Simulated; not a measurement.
# YCuTe3, BLYP: a self-consistent calculation at fixed positions

Program: an electronic-structure code (development build), plane waves with its own PAW datasets. The cell is a known structure type with other elements put in, then strained and with its atoms displaced. It was generated, and needn't be a real material.

## Input

Lengths are in Å, energies in eV and positions fractional. Keys for the starting density, mixing and convergence are left out.

```yaml
crystal:
  lattice:
    - [0.006902, 4.846888, -0.052346]
    - [4.843595, 0.006902, 0.00832]
    - [2.414611, 2.493822, -6.039003]
  atoms:
    - { symbol: "Y", position: [0.117264, 0.100344, 0.80485] }
    - { symbol: Cu, position: [0.53881, 0.492529, 0.896184] }
    - { symbol: Te, position: [0.879152, 0.360615, 0.273536] }
    - { symbol: Te, position: [0.289873, 0.847103, 0.28899] }
    - { symbol: Te, position: [0.749589, 0.685482, 0.513129] }
kpoints:
  mp_grid: { grid: [4, 4, 3], shift: [0.5, 0.5, 0.0] }
magnetization:
  spin_polarized: false
scf:
  occupations: { method: fermi_dirac, width: 0.029 }
  lower_state_search: "off"
hamiltonian:
  pseudopotentials: { kind: paw }
  xc: blyp
basis:
  ecutwfc: 420
```

## Result

- Free energy: -31482.7990 eV per cell, -6296.5598 eV per atom (its zero depends on the PAW datasets)
- Energy extrapolated to zero smearing: -31482.7920 eV per cell
- Valence electrons: 78
- k-points at the start of the run: 24
- Spin: not polarised

Electrons near each atom are the smooth valence density's integral over a sphere (radii in Å: Y 1.40, Cu 1.40, Te 1.40). The spheres may overlap, only waves up to 11 Å⁻¹ are summed, and the values aren't ionic charges.

| Atom | Electrons |
|---|---|
| Y 1 | 8.67 |
| Cu 2 | 18.44 |
| Te 3 | 14.22 |
| Te 4 | 14.28 |
| Te 5 | 14.48 |

Long-wave Fourier components of the smooth valence density, as its integral over the cell times exp(-iG·r), in electrons:

| h k l | d, Å | Re | Im |
|---|---|---|---|
| 0 0 1 | 6.016 | -1.99 | -6.94 |
| 1 0 1 | 4.530 | -13.6 | -19.7 |
| 0 1 0 | 4.499 | -16.5 | 6.74 |
| 0 1 1 | 4.488 | -2.97 | -18.4 |
| 1 0 0 | 4.461 | -5.01 | 7.88 |
| 1 1 1 | 3.431 | 9.73 | 5.44 |
| 1 -1 0 | 3.421 | 9.99 | -11.6 |
| 1 0 2 | 3.123 | -8.42 | 4.71 |
| 0 1 -1 | 3.094 | -9.90 | -6.75 |
| 0 1 2 | 3.084 | -7.12 | 1.06 |
| 1 0 -1 | 3.057 | -8.17 | 2.93 |
| 0 0 2 | 3.008 | -8.33 | 23.2 |
| 1 1 2 | 2.997 | -0.17 | 33.6 |
| 1 -1 1 | 2.997 | 8.92 | 32.5 |

This state isn't known to be the ground state.
